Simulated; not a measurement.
# Cu4Sn2Se6, a composed functional: a self-consistent calculation at fixed positions

Program: an electronic-structure code (development build), plane waves with its own PAW datasets. The cell is a known structure type with other elements put in, at an estimated volume. It was generated, and needn't be a real material.

## Input

Lengths are in Å, energies in eV and positions fractional. Keys for the starting density, mixing and convergence are left out.

```yaml
crystal:
  lattice:
    - [3.458982, 5.989156, 0.0]
    - [3.458982, -5.989156, 0.0]
    - [2.3116, 0.0, -6.522318]
  atoms:
    - { symbol: Cu, position: [0.09265, 0.92633, 0.96022] }
    - { symbol: Cu, position: [0.92633, 0.09265, 0.46022] }
    - { symbol: Cu, position: [0.76648, 0.26154, 0.96062] }
    - { symbol: Cu, position: [0.26154, 0.76648, 0.46062] }
    - { symbol: Sn, position: [0.43115, 0.60183, 0.95794] }
    - { symbol: Sn, position: [0.60183, 0.43115, 0.45794] }
    - { symbol: Se, position: [0.82424, 0.00336, 0.85078] }
    - { symbol: Se, position: [0.00336, 0.82424, 0.35078] }
    - { symbol: Se, position: [0.65247, 0.11665, 0.32748] }
    - { symbol: Se, position: [0.11665, 0.65247, 0.82748] }
    - { symbol: Se, position: [0.45628, 0.27532, 0.86354] }
    - { symbol: Se, position: [0.27532, 0.45628, 0.36354] }
kpoints:
  mp_grid: { grid: [3, 3, 3], shift: [0.5, 0.5, 0.0] }
magnetization:
  spin_polarized: false
scf:
  occupations: { method: fermi_dirac, width: 0.0311 }
  lower_state_search: "off"
hamiltonian:
  pseudopotentials: { kind: paw }
  xc: { exchange: { rpw86: 0.17, pbe: 0.83 }, correlation: pbe }
basis:
  ecutwfc: 420
```

## Result

- Free energy: -71436.4180 eV per cell, -5953.0348 eV per atom (its zero depends on the PAW datasets)
- Energy extrapolated to zero smearing: -71436.4150 eV per cell
- Valence electrons: 200
- k-points at the start of the run: 10
- Spin: not polarised

Electrons near each atom are the smooth valence density's integral over a sphere (radii in Å: Cu 1.40, Sn 1.40, Se 1.40). The spheres may overlap, only waves up to 11 Å⁻¹ are summed, and the values aren't ionic charges.

| Atom | Electrons |
|---|---|
| Cu 1 | 18.68 |
| Cu 2 | 18.68 |
| Cu 3 | 18.74 |
| Cu 4 | 18.74 |
| Sn 5 | 12.22 |
| Sn 6 | 12.22 |
| Se 7 | 15.19 |
| Se 8 | 15.19 |
| Se 9 | 15.15 |
| Se 10 | 15.15 |
| Se 11 | 15.19 |
| Se 12 | 15.19 |

Long-wave Fourier components of the smooth valence density, as its integral over the cell times exp(-iG·r), in electrons:

| h k l | d, Å | Re | Im |
|---|---|---|---|
| 1 -1 0 | 5.989 | -9.90 | 0.00 |
| 0 1 0 | 5.727 | 18.1 | -3.08 |
| 1 0 0 | 5.727 | 18.1 | -3.08 |
| 0 1 1 | 5.111 | 3.06 | -11.7 |
| 1 0 1 | 5.111 | -3.06 | 11.7 |
| 1 -1 -1 | 4.411 | -6.11 | -13.4 |
| 1 -1 1 | 4.411 | 6.11 | -13.4 |
| 0 1 -1 | 3.788 | 1.23 | -8.26 |
| 1 0 -1 | 3.788 | -1.23 | 8.26 |
| 1 -2 0 | 3.405 | -6.71 | 4.19 |
| 2 -1 0 | 3.405 | -6.71 | -4.19 |
| 0 1 2 | 3.277 | 9.68 | 8.03 |
| 1 0 2 | 3.277 | 9.68 | 8.03 |
| 0 0 2 | 3.261 | 45.0 | 101 |

This state isn't known to be the ground state.
